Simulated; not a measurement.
# O4Gd4S2, a composed functional: a self-consistent calculation at fixed positions

Program: an electronic-structure code (development build), plane waves with its own PAW datasets. The cell is a slab in vacuum. It was generated, and needn't be a real material.

## Input

Lengths are in Å, energies in eV and positions fractional. Keys for the starting density, mixing and convergence are left out.

```yaml
crystal:
  lattice:
    - [6.666277, 0.0, 0.0]
    - [-0.005768, 3.907898, 0.0]
    - [0.0, 0.0, 16.649742]
  atoms:
    - { symbol: O, position: [0.413355, 0.651081, 0.093575] }
    - { symbol: O, position: [0.40758, 0.082089, 0.305822] }
    - { symbol: O, position: [0.641739, 0.055302, 0.168608] }
    - { symbol: O, position: [0.652037, 0.617305, 0.364281] }
    - { symbol: Gd, position: [0.286434, 0.155104, 0.176616] }
    - { symbol: Gd, position: [0.29962, 0.624349, 0.378415] }
    - { symbol: Gd, position: [0.755046, 0.583325, 0.098107] }
    - { symbol: Gd, position: [0.734413, 0.10396, 0.299674] }
    - { symbol: S, position: [0.004536, 0.059519, 0.026163] }
    - { symbol: S, position: [0.016332, 0.591283, 0.246337] }
kpoints:
  mp_grid: { grid: [3, 5, 1], shift: [0.0, 0.5, 0.0] }
magnetization:
  spin_polarized: false
scf:
  occupations: { method: fermi_dirac }
  lower_state_search: standard
hamiltonian:
  pseudopotentials: { kind: paw }
  xc: { exchange: r2scan, correlation: pbe }
basis:
  ecutwfc: 500
```

## Result

- Free energy: -41448.5204 eV per cell, -4144.8520 eV per atom (its zero depends on the PAW datasets)
- Energy extrapolated to zero smearing: -41448.2353 eV per cell
- Valence electrons: 108
- k-points at the start of the run: 8
- Spin: not polarised

Electrons near each atom are the smooth valence density's integral over a sphere (radii in Å: O 0.95, Gd 1.40, S 1.32). The spheres may overlap, only waves up to 11 Å⁻¹ are summed, and the values aren't ionic charges.

| Atom | Electrons |
|---|---|
| O 1 | 5.54 |
| O 2 | 5.74 |
| O 3 | 5.69 |
| O 4 | 5.67 |
| Gd 5 | 15.67 |
| Gd 6 | 15.85 |
| Gd 7 | 15.70 |
| Gd 8 | 15.90 |
| S 9 | 5.18 |
| S 10 | 5.48 |

Long-wave Fourier components of the smooth valence density, as its integral over the cell times exp(-iG·r), in electrons:

| h k l | d, Å | Re | Im |
|---|---|---|---|
| 0 0 1 | 16.650 | 12.2 | -80.2 |
| 0 0 2 | 8.325 | -23.6 | -5.23 |
| 1 0 0 | 6.666 | -15.8 | 3.61 |
| 1 0 1 | 6.189 | 8.23 | 23.4 |
| 1 0 -1 | 6.189 | 3.71 | -5.78 |
| 0 0 3 | 5.550 | 10.3 | -16.9 |
| 1 0 2 | 5.204 | 12.9 | -3.90 |
| 1 0 -2 | 5.204 | 0.72 | 3.54 |
| 1 0 3 | 4.265 | -0.51 | 15.9 |
| 1 0 -3 | 4.265 | 0.88 | 0.82 |
| 0 0 4 | 4.162 | -26.1 | -14.8 |
| 0 1 0 | 3.908 | 0.04 | 1.27 |
| 0 1 1 | 3.804 | -1.79 | -8.29 |
| 0 1 -1 | 3.804 | 5.91 | 0.92 |

This state isn't known to be the ground state.
